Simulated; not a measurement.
# K2Zn2SbAs, a composed functional: a self-consistent calculation at fixed positions

Program: an electronic-structure code (development build), plane waves with its own PAW datasets. The cell is a crystal's, with a point defect. It was generated, and needn't be a real material.

## Input

Lengths are in Å, energies in eV and positions fractional. Keys for the starting density, mixing and convergence are left out.

```yaml
crystal:
  lattice:
    - [4.383908, -0.008304, -0.01003]
    - [-2.199146, 3.81761, 0.007798]
    - [-0.023196, 0.007433, 10.16519]
  atoms:
    - { symbol: K, position: [0.984437, 0.990276, 0.010327] }
    - { symbol: K, position: [0.008993, 0.007426, 0.494022] }
    - { symbol: Zn, position: [0.325844, 0.689367, 0.75184] }
    - { symbol: Zn, position: [0.715811, 0.352488, 0.249727] }
    - { symbol: Sb, position: [0.330787, 0.678434, 0.246751] }
    - { symbol: As, position: [0.660083, 0.33495, 0.755458] }
kpoints:
  mp_grid: { grid: [5, 5, 2], shift: [0.5, 0.5, 0.0] }
magnetization:
  spin_polarized: false
scf:
  occupations: { method: fermi_dirac }
  lower_state_search: "off"
hamiltonian:
  pseudopotentials: { kind: paw }
  xc: { exchange: r2scan, correlation: pbe }
basis:
  ecutwfc: 500
```

## Result

- Free energy: -21100.9344 eV per cell, -3516.8224 eV per atom (its zero depends on the PAW datasets)
- Energy extrapolated to zero smearing: -21100.9344 eV per cell
- Valence electrons: 72
- k-points at the start of the run: 26
- Spin: not polarised

Electrons near each atom are the smooth valence density's integral over a sphere (radii in Å: K 1.40, Zn 1.40, Sb 1.40, As 1.40). The spheres may overlap, only waves up to 11 Å⁻¹ are summed, and the values aren't ionic charges.

| Atom | Electrons |
|---|---|
| K 1 | 7.84 |
| K 2 | 7.84 |
| Zn 3 | 11.15 |
| Zn 4 | 11.43 |
| Sb 5 | 13.35 |
| As 6 | 14.08 |

Long-wave Fourier components of the smooth valence density, as its integral over the cell times exp(-iG·r), in electrons:

| h k l | d, Å | Re | Im |
|---|---|---|---|
| 0 0 1 | 10.165 | 0.94 | -0.62 |
| 0 0 2 | 5.083 | -32.1 | 0.21 |
| 0 1 0 | 3.813 | -7.66 | 0.85 |
| 1 -1 0 | 3.807 | -11.7 | -1.52 |
| 1 0 0 | 3.795 | -5.69 | 1.61 |
| 0 1 1 | 3.572 | 2.75 | 0.80 |
| 1 -1 -1 | 3.571 | -4.92 | -0.02 |
| 0 1 -1 | 3.569 | -3.45 | 0.33 |
| 1 -1 1 | 3.560 | 4.12 | 0.34 |
| 1 0 -1 | 3.559 | 0.94 | 4.84 |
| 1 0 1 | 3.551 | -1.70 | -2.93 |
| 0 0 3 | 3.388 | -2.12 | -2.70 |
| 1 -1 -2 | 3.054 | 30.4 | 2.31 |
| 0 1 2 | 3.052 | 28.3 | -0.92 |

This state isn't known to be the ground state.
